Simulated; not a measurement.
# Rb4Ga4H8, PBEsol: a self-consistent calculation at fixed positions

Program: an electronic-structure code (development build), plane waves with its own PAW datasets. The cell is strained, with displaced atoms. It was generated, and needn't be a real material.

## Input

Lengths are in Å, energies in eV and positions fractional. Keys for the starting density, mixing and convergence are left out.

```yaml
crystal:
  lattice:
    - [7.260064, 0.023632, -0.010169]
    - [0.014216, 4.355709, 0.033862]
    - [-0.013025, 0.072096, 9.324596]
  atoms:
    - { symbol: Rb, position: [0.375874, 0.251167, 0.174654] }
    - { symbol: Rb, position: [0.118011, 0.765158, 0.674175] }
    - { symbol: Rb, position: [0.875291, 0.252723, 0.317772] }
    - { symbol: Rb, position: [0.615503, 0.75923, 0.8368] }
    - { symbol: Ga, position: [0.437441, 0.257429, 0.53426] }
    - { symbol: Ga, position: [0.065035, 0.755851, 0.034503] }
    - { symbol: Ga, position: [0.939112, 0.251849, 0.963423] }
    - { symbol: Ga, position: [0.558072, 0.746583, 0.466517] }
    - { symbol: H, position: [0.228375, 0.242811, 0.483732] }
    - { symbol: H, position: [0.275098, 0.753989, 0.981351] }
    - { symbol: H, position: [0.721606, 0.243608, 0.009826] }
    - { symbol: H, position: [0.769956, 0.742244, 0.519383] }
    - { symbol: H, position: [0.100364, 0.74805, 0.200703] }
    - { symbol: H, position: [0.392062, 0.263426, 0.708576] }
    - { symbol: H, position: [0.605162, 0.754759, 0.292391] }
    - { symbol: H, position: [0.894876, 0.237824, 0.797398] }
kpoints:
  mp_grid: { grid: [3, 4, 2], shift: [0.0, 0.5, 0.0] }
magnetization:
  spin_polarized: false
scf:
  occupations: { method: fermi_dirac }
  lower_state_search: "off"
hamiltonian:
  pseudopotentials: { kind: paw }
  xc: pbesol
basis:
  ecutwfc: 420
```

## Result

- Free energy: -27969.4136 eV per cell, -1748.0884 eV per atom (its zero depends on the PAW datasets)
- Energy extrapolated to zero smearing: -27969.4136 eV per cell
- Valence electrons: 96
- k-points at the start of the run: 12
- Spin: not polarised

Electrons near each atom are the smooth valence density's integral over a sphere (radii in Å: Rb 1.40, Ga 1.40, H 0.66). The spheres may overlap, only waves up to 11 Å⁻¹ are summed, and the values aren't ionic charges.

| Atom | Electrons |
|---|---|
| Rb 1 | 7.47 |
| Rb 2 | 7.47 |
| Rb 3 | 7.47 |
| Rb 4 | 7.47 |
| Ga 5 | 12.45 |
| Ga 6 | 12.49 |
| Ga 7 | 12.46 |
| Ga 8 | 12.42 |
| H 9 | 0.67 |
| H 10 | 0.67 |
| H 11 | 0.66 |
| H 12 | 0.67 |
| H 13 | 0.68 |
| H 14 | 0.65 |
| H 15 | 0.65 |
| H 16 | 0.67 |

Long-wave Fourier components of the smooth valence density, as its integral over the cell times exp(-iG·r), in electrons:

| h k l | d, Å | Re | Im |
|---|---|---|---|
| 0 0 1 | 9.324 | 0.85 | -0.16 |
| 1 0 0 | 7.260 | -0.29 | -0.66 |
| 1 0 -1 | 5.736 | 32.9 | 0.15 |
| 1 0 1 | 5.720 | 33.2 | 0.46 |
| 0 0 2 | 4.662 | 26.3 | 0.30 |
| 0 1 0 | 4.355 | 0.37 | -0.03 |
| 0 1 1 | 3.970 | -6.76 | 0.78 |
| 1 0 -2 | 3.928 | 18.4 | 0.28 |
| 0 1 -1 | 3.923 | 8.57 | -0.56 |
| 1 0 2 | 3.918 | -20.4 | -0.94 |
| 1 1 0 | 3.746 | 1.38 | -0.47 |
| 1 -1 0 | 3.724 | 0.69 | 0.04 |
| 2 0 0 | 3.630 | 27.4 | 0.07 |
| 1 1 1 | 3.490 | 11.3 | -0.10 |

This state isn't known to be the ground state.
